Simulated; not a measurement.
# HgF3Cs, r2SCAN: a self-consistent calculation at fixed positions

Program: an electronic-structure code (development build), plane waves with its own PAW datasets. The cell is a known structure type with other elements put in, then strained and with its atoms displaced. It was generated, and needn't be a real material.

## Input

Lengths are in Å, energies in eV and positions fractional. Keys for the starting density, mixing and convergence are left out.

```yaml
crystal:
  lattice:
    - [4.696303, 0.049684, -0.029274]
    - [0.049684, 4.856465, 0.060578]
    - [-0.029274, 0.060578, 4.675033]
  atoms:
    - { symbol: Hg, position: [0.9945, 0.99909, 0.991614] }
    - { symbol: F, position: [0.503256, 0.002097, 0.992872] }
    - { symbol: F, position: [0.995997, 0.49615, 0.009214] }
    - { symbol: F, position: [0.995007, 0.992564, 0.499656] }
    - { symbol: Cs, position: [0.517871, 0.507944, 0.499706] }
kpoints:
  mp_grid: { grid: [4, 4, 4], shift: [0.5, 0.5, 0.5] }
magnetization:
  spin_polarized: false
scf:
  occupations: { method: fermi_dirac, width: 0.0207 }
  lower_state_search: "off"
hamiltonian:
  pseudopotentials: { kind: paw }
  xc: r2scan
basis:
  ecutwfc: 500
```

## Result

- Free energy: -21945.1356 eV per cell, -4389.0271 eV per atom (its zero depends on the PAW datasets)
- Energy extrapolated to zero smearing: -21945.1356 eV per cell
- Valence electrons: 50
- k-points at the start of the run: 32
- Spin: not polarised

Electrons near each atom are the smooth valence density's integral over a sphere (radii in Å: Hg 1.40, F 0.96, Cs 1.40). The spheres may overlap, only waves up to 11 Å⁻¹ are summed, and the values aren't ionic charges.

| Atom | Electrons |
|---|---|
| Hg 1 | 18.25 |
| F 2 | 6.66 |
| F 3 | 6.66 |
| F 4 | 6.67 |
| Cs 5 | 6.67 |

Long-wave Fourier components of the smooth valence density, as the integral over the cell of the density times exp(-iG·r), in electrons:

| h k l | d, Å | Re | Im |
|---|---|---|---|
| 0 1 0 | 4.854 | 17.1 | 0.43 |
| 1 0 0 | 4.695 | 17.0 | 1.67 |
| 0 0 1 | 4.674 | 17.0 | 0.73 |
| 1 1 0 | 3.411 | 11.4 | 0.31 |
| 0 1 1 | 3.411 | 11.5 | 0.71 |
| 1 -1 0 | 3.340 | 11.3 | 0.11 |
| 1 0 -1 | 3.334 | 11.2 | 0.04 |
| 0 1 -1 | 3.325 | 11.2 | -1.89 |
| 1 0 1 | 3.291 | 11.0 | 0.25 |
| 1 1 1 | 2.767 | -6.64 | 1.04 |
| 1 -1 -1 | 2.752 | -6.58 | -0.07 |
| 1 1 -1 | 2.744 | -6.49 | -0.30 |
| 1 -1 1 | 2.684 | -6.46 | 1.23 |
| 0 2 0 | 2.427 | 26.2 | 0.51 |

This state isn't known to be the ground state.
